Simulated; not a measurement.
# CaF6Ti, PBE: a self-consistent calculation at fixed positions

Program: an electronic-structure code (development build), plane waves with its own PAW datasets. The cell matches entry 1533036 of the Crystallography Open Database, at 1.045 times its volume per atom.

## Input

Lengths are in Å, energies in eV and positions fractional. Keys for the starting density, mixing and convergence are left out.

```yaml
crystal:
  lattice:
    - [2.927836, 1.690383, 4.781135]
    - [-2.927836, 1.690383, 4.781135]
    - [-2.927836, -5.071159, 0.0]
  atoms:
    - { symbol: Ca, position: [0.0, 0.5, 0.5] }
    - { symbol: F, position: [0.468, 0.724, 0.234] }
    - { symbol: F, position: [0.958, 0.234, 0.724] }
    - { symbol: F, position: [0.958, 0.234, 0.234] }
    - { symbol: F, position: [0.532, 0.276, 0.766] }
    - { symbol: F, position: [0.042, 0.766, 0.766] }
    - { symbol: F, position: [0.042, 0.766, 0.276] }
    - { symbol: Ti, position: [0.0, 0.0, 0.0] }
kpoints:
  mp_grid: { grid: [4, 4, 4], shift: [0.0, 0.0, 0.0] }
magnetization:
  spin_polarized: false
scf:
  occupations: { method: fermi_dirac }
  lower_state_search: "off"
hamiltonian:
  pseudopotentials: { kind: paw }
  xc: pbe
basis:
  ecutwfc: 420
```

## Result

- Free energy: -9178.2705 eV per cell, -1147.2838 eV per atom (its zero depends on the PAW datasets)
- Energy extrapolated to zero smearing: -9178.2705 eV per cell
- Valence electrons: 64
- k-points at the start of the run: 13
- Spin: not polarised

Electrons near each atom are the smooth valence density's integral over a sphere (radii in Å: Ca 1.40, F 0.96, Ti 1.40). The spheres may overlap, only waves up to 11 Å⁻¹ are summed, and the values aren't ionic charges.

| Atom | Electrons |
|---|---|
| Ca 1 | 8.64 |
| F 2 | 6.70 |
| F 3 | 6.70 |
| F 4 | 6.70 |
| F 5 | 6.70 |
| F 6 | 6.70 |
| F 7 | 6.70 |
| Ti 8 | 11.52 |

Long-wave Fourier components of the smooth valence density, as the integral over the cell of the density times exp(-iG·r), in electrons:

| h k l | d, Å | Re | Im |
|---|---|---|---|
| 0 1 0 | 4.781 | 2.14 | 0.00 |
| 0 0 1 | 4.781 | 2.14 | 0.00 |
| 1 0 -1 | 4.781 | 2.14 | 0.00 |
| 1 1 0 | 4.781 | 15.6 | 0.00 |
| 0 1 1 | 4.141 | 27.3 | 0.00 |
| 1 0 0 | 4.141 | 27.3 | 0.00 |
| 1 1 -1 | 4.141 | 27.3 | 0.00 |
| 0 1 -1 | 2.928 | 1.58 | 0.00 |
| 1 -1 -1 | 2.928 | 1.58 | 0.00 |
| 1 0 -2 | 2.928 | 1.58 | 0.00 |
| 1 2 0 | 2.928 | 2.45 | 0.00 |
| 2 1 -1 | 2.928 | 2.45 | 0.00 |
| 1 1 1 | 2.928 | 2.45 | 0.00 |
| 1 -1 0 | 2.497 | -2.31 | 0.00 |

This state isn't known to be the ground state.
